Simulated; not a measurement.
# Be, r2SCAN: a self-consistent calculation at fixed positions

Program: an electronic-structure code (development build), plane waves with its own PAW datasets. The cell is a known structure type with other elements put in, at an estimated volume. It was generated, and needn't be a real material.

## Input

Lengths are in Å, energies in eV and positions fractional. Keys for the starting density, mixing and convergence are left out.

```yaml
crystal:
  lattice:
    - [0.0, 1.636256, 1.636256]
    - [1.636256, 0.0, 1.636256]
    - [1.636256, 1.636256, 0.0]
  atoms:
    - { symbol: Be, position: [0.0, 0.0, 0.0] }
kpoints:
  mp_grid: { grid: [9, 9, 9], shift: [0.0, 0.0, 0.0] }
magnetization:
  spin_polarized: false
scf:
  occupations: { method: fermi_dirac, width: 0.1276 }
  lower_state_search: "off"
hamiltonian:
  pseudopotentials: { kind: paw }
  xc: r2scan
basis:
  ecutwfc: 500
```

## Result

- Free energy: -93.2278 eV per cell, -93.2278 eV per atom (its zero depends on the PAW datasets)
- Energy extrapolated to zero smearing: -93.2255 eV per cell
- Valence electrons: 2
- k-points at the start of the run: 35
- Spin: not polarised

Electrons near each atom are the smooth valence density's integral over a sphere (radii in Å: Be 1.31). The spheres may overlap, only waves up to 11 Å⁻¹ are summed, and the values aren't ionic charges.

| Atom | Electrons |
|---|---|
| Be 1 | 2.16 |

Long-wave Fourier components of the smooth valence density, as its integral over the cell times exp(-iG·r), in electrons:

| h k l | d, Å | Re | Im |
|---|---|---|---|
| 0 1 1 | 1.636 | -0.06 | 0.00 |
| 1 0 1 | 1.636 | -0.06 | 0.00 |
| 1 1 0 | 1.636 | -0.06 | 0.00 |
| 0 1 -1 | 1.157 | -0.03 | 0.00 |
| 1 0 -1 | 1.157 | -0.03 | 0.00 |
| 1 1 2 | 1.157 | -0.03 | 0.00 |
| 1 2 1 | 1.157 | -0.03 | 0.00 |
| 1 -1 0 | 1.157 | -0.03 | 0.00 |
| 2 1 1 | 1.157 | -0.03 | 0.00 |

This state isn't known to be the ground state.
